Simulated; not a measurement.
# F6Rb2Th, a composed functional: a self-consistent calculation at fixed positions

Program: an electronic-structure code (development build), plane waves with its own PAW datasets. The cell is strained, with displaced atoms. It was generated, and needn't be a real material.

## Input

Lengths are in Å, energies in eV and positions fractional. Keys for the starting density, mixing and convergence are left out.

```yaml
crystal:
  lattice:
    - [3.425057, 5.96512, -0.016774]
    - [-3.514956, 6.017023, 0.11743]
    - [-0.075037, 0.032493, 3.893296]
  atoms:
    - { symbol: F, position: [0.223372, 0.783869, 0.504747] }
    - { symbol: F, position: [0.789369, 0.003572, 0.466163] }
    - { symbol: F, position: [0.991431, 0.235919, 0.523872] }
    - { symbol: Rb, position: [0.347792, 0.325242, 0.510958] }
    - { symbol: Rb, position: [0.652208, 0.662513, 0.519083] }
    - { symbol: F, position: [0.63359, 0.372344, 0.011142] }
    - { symbol: F, position: [0.372644, 0.004842, 0.979903] }
    - { symbol: F, position: [0.010525, 0.647067, 0.001439] }
    - { symbol: Th, position: [0.985584, 0.013342, 0.013761] }
kpoints:
  mp_grid: { grid: [3, 3, 5], shift: [0.5, 0.0, 0.5] }
magnetization:
  spin_polarized: false
scf:
  occupations: { method: fermi_dirac, width: 0.0861 }
  lower_state_search: "off"
hamiltonian:
  pseudopotentials: { kind: paw }
  xc: { exchange: { pbe: 0.39, rpw86: 0.61 }, correlation: lyp }
basis:
  ecutwfc: 420
```

## Result

- Free energy: -24749.9258 eV per cell, -2749.9918 eV per atom (its zero depends on the PAW datasets)
- Energy extrapolated to zero smearing: -24749.9258 eV per cell
- Valence electrons: 72
- k-points at the start of the run: 23
- Spin: not polarised

Electrons near each atom are the smooth valence density's integral over a sphere (radii in Å: F 0.96, Rb 1.40, Th 1.40). The spheres may overlap, only waves up to 11 Å⁻¹ are summed, and the values aren't ionic charges.

| Atom | Electrons |
|---|---|
| F 1 | 6.71 |
| F 2 | 6.75 |
| F 3 | 6.71 |
| Rb 4 | 7.46 |
| Rb 5 | 7.47 |
| F 6 | 6.68 |
| F 7 | 6.66 |
| F 8 | 6.66 |
| Th 9 | 8.32 |

Long-wave Fourier components of the smooth valence density, as its integral over the cell times exp(-iG·r), in electrons:

| h k l | d, Å | Re | Im |
|---|---|---|---|
| 0 1 0 | 6.040 | 8.05 | -0.87 |
| 1 1 0 | 5.990 | 9.80 | 0.00 |
| 1 0 0 | 5.965 | 7.06 | 0.66 |
| 0 0 1 | 3.891 | -5.10 | 0.63 |
| 1 2 0 | 3.483 | 1.51 | -3.44 |
| 1 -1 0 | 3.468 | 2.33 | -4.99 |
| 2 1 0 | 3.439 | 4.56 | 7.84 |
| 0 1 1 | 3.335 | 0.19 | -0.63 |
| 1 0 -1 | 3.297 | -2.32 | 0.72 |
| 1 1 1 | 3.287 | 1.66 | -0.41 |
| 1 1 -1 | 3.239 | -4.10 | 2.94 |
| 1 0 1 | 3.222 | 1.45 | -0.43 |
| 0 1 -1 | 3.211 | -0.56 | 1.16 |
| 0 2 0 | 3.020 | -1.71 | -0.06 |

This state isn't known to be the ground state.
